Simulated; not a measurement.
# Rh3LaF, r2SCAN with spin-orbit coupling: a self-consistent calculation at fixed positions

Program: an electronic-structure code (development build), plane waves with its own PAW datasets. The cell is a known structure type with other elements put in, at an estimated volume. It was generated, and needn't be a real material.

## Input

Lengths are in Å, energies in eV and positions fractional. Keys for the starting density, mixing and convergence are left out.

```yaml
crystal:
  lattice:
    - [4.268823, 0.0, 0.0]
    - [0.0, 4.268823, 0.0]
    - [0.0, 0.0, 4.268823]
  atoms:
    - { symbol: Rh, position: [0.0, 0.5, 0.5], spin: 1, spin_axis: [1.0, 0.0, 0.0] }
    - { symbol: Rh, position: [0.5, 0.0, 0.5], spin: 1, spin_axis: [1.0, 0.0, 0.0] }
    - { symbol: Rh, position: [0.5, 0.5, 0.0], spin: 1, spin_axis: [1.0, 0.0, 0.0] }
    - { symbol: La, position: [0.0, 0.0, 0.0] }
    - { symbol: F, position: [0.5, 0.5, 0.5] }
kpoints:
  mp_grid: { grid: [4, 4, 4], shift: [0.5, 0.5, 0.5] }
magnetization:
  noncollinear: true
  spin_orbit: true
scf:
  occupations: { method: fermi_dirac }
hamiltonian:
  pseudopotentials: { kind: paw_fr }
  xc: r2scan
basis:
  ecutwfc: 500
```

## Result

- Free energy: -26283.1817 eV per cell, -5256.6363 eV per atom (its zero depends on the PAW datasets)
- Energy extrapolated to zero smearing: -26283.1161 eV per cell
- Valence electrons: 69
- k-points at the start of the run: 6
- Spin: spinor wavefunctions
- Total spin moment of the cell: about (2.4, 0.0, 0.0) μB

Electrons near each atom are the smooth valence density's integral over a sphere (radii in Å: Rh 1.40, La 1.40, F 0.96). The spheres may overlap, only waves up to 11 Å⁻¹ are summed, and the values aren't ionic charges. The spin moments are the program's own, under a smooth weight round each atom that overlaps its neighbours', so an atom can show some of a neighbour's spin and they needn't add up to the total.

| Atom | Electrons | Spin moment (x, y, z), μB |
|---|---|---|
| Rh 1 | 16.31 | 0.70, 0.00, 0.00 |
| Rh 2 | 16.31 | 0.70, 0.00, 0.00 |
| Rh 3 | 16.31 | 0.70, 0.00, 0.00 |
| La 4 | 8.39 | -0.07, 0.00, 0.00 |
| F 5 | 6.85 | 0.37, 0.00, 0.00 |

Long-wave Fourier components of the smooth valence density, as its integral over the cell times exp(-iG·r), in electrons:

| h k l | d, Å | Re | Im |
|---|---|---|---|
| 0 0 1 | 4.269 | -12.9 | 0.00 |
| 0 1 0 | 4.269 | -12.9 | 0.00 |
| 1 0 0 | 4.269 | -12.9 | 0.00 |
| 0 1 1 | 3.018 | -1.59 | 0.00 |
| 0 1 -1 | 3.018 | -1.59 | 0.00 |
| 1 0 1 | 3.018 | -1.59 | 0.00 |
| 1 0 -1 | 3.018 | -1.59 | 0.00 |
| 1 1 0 | 3.018 | -1.59 | 0.00 |
| 1 -1 0 | 3.018 | -1.59 | 0.00 |
| 1 1 1 | 2.465 | 24.6 | 0.00 |
| 1 1 -1 | 2.465 | 24.6 | 0.00 |
| 1 -1 1 | 2.465 | 24.6 | 0.00 |
| 1 -1 -1 | 2.465 | 24.6 | 0.00 |
| 0 0 2 | 2.134 | 28.2 | 0.00 |

This state isn't known to be the ground state.
